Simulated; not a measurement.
# Li2Y2Er2, PBE +U: a self-consistent calculation at fixed positions

Program: an electronic-structure code (development build), plane waves with its own PAW datasets. The cell is a known structure type with other elements put in, at an estimated volume. It was generated, and needn't be a real material.

## Input

Lengths are in Å, energies in eV and positions fractional. Keys for the starting density, mixing and convergence are left out.

```yaml
crystal:
  lattice:
    - [5.32028328, 5.32028328, 0.0]
    - [-5.32028328, 5.32028328, 0.0]
    - [2.66014164, 2.66014164, -5.59995058]
  atoms:
    - { symbol: Li, position: [0.0, 0.0, 0.0], spin: 0.0 }
    - { symbol: Li, position: [0.5, 0.5, 0.0], spin: 0.0 }
    - { symbol: "Y", position: [0.0, 0.25, 0.5], spin: 0.0 }
    - { symbol: "Y", position: [0.5, 0.75, 0.5], spin: 0.0 }
    - { symbol: Er, position: [0.0, 0.5, 0.0], spin: 3.0 }
    - { symbol: Er, position: [0.5, 0.0, 0.0], spin: 3.0 }
kpoints:
  mp_grid: { grid: [3, 3, 3], shift: [0.0, 0.0, 0.0] }
magnetization:
  spin_polarized: true
scf:
  occupations: { method: gaussian, width: 0.0419 }
hamiltonian:
  pseudopotentials: { kind: paw }
  xc: pbe
  hubbard:
    projectors: all-electron-ortho-atomic
    sites: [{ species: Er, l: f, u_eff: 5.71 }]
basis:
  ecutwfc: 420
```

## Result

- Free energy: -32274.8093 eV per cell, -5379.1349 eV per atom (its zero depends on the PAW datasets)
- Energy extrapolated to zero smearing: -32274.8071 eV per cell
- Valence electrons: 72
- k-points at the start of the run: 14 (the crystal's symmetry wasn't imposed)
- Spin: collinear
- Total spin moment of the cell: about 4.1 μB

Electrons near each atom are the smooth valence density's integral over a sphere (radii in Å: Li 1.40, Y 1.40, Er 1.40). The spheres may overlap, only waves up to 11 Å⁻¹ are summed, and the values aren't ionic charges. The spin moments are the program's own, from other spheres that don't overlap.

| Atom | Electrons | Spin moment, μB |
|---|---|---|
| Li 1 | 2.35 | 0.00 |
| Li 2 | 2.35 | 0.00 |
| Y 3 | 8.63 | 0.01 |
| Y 4 | 8.63 | 0.01 |
| Er 5 | 19.92 | 2.03 |
| Er 6 | 19.92 | 2.03 |

Long-wave Fourier components of the smooth valence density, as its integral over the cell times exp(-iG·r), in electrons:

| h k l | d, Å | Re | Im |
|---|---|---|---|
| 0 0 1 | 5.600 | 26.0 | 0.00 |
| 1 1 0 | 4.806 | -31.6 | -15.1 |
| 1 1 1 | 4.806 | -31.6 | 15.1 |
| 1 -1 0 | 4.806 | -31.6 | 15.1 |
| 1 -1 1 | 4.806 | -31.6 | -15.1 |
| 0 2 0 | 3.762 | 24.0 | 0.00 |
| 2 0 1 | 3.762 | 24.1 | 0.00 |
| 0 2 1 | 3.123 | 44.4 | 0.00 |
| 0 2 -1 | 3.123 | 44.4 | 0.00 |
| 2 0 0 | 3.123 | 44.4 | 0.00 |
| 2 0 2 | 3.123 | 44.4 | 0.00 |
| 1 1 2 | 3.056 | -26.1 | -10.4 |
| 1 1 -1 | 3.056 | -26.1 | 10.4 |
| 1 -1 2 | 3.056 | -26.1 | 10.4 |

This state isn't known to be the ground state. An open f shell has many self-consistent states, and a run often ends in a higher one.
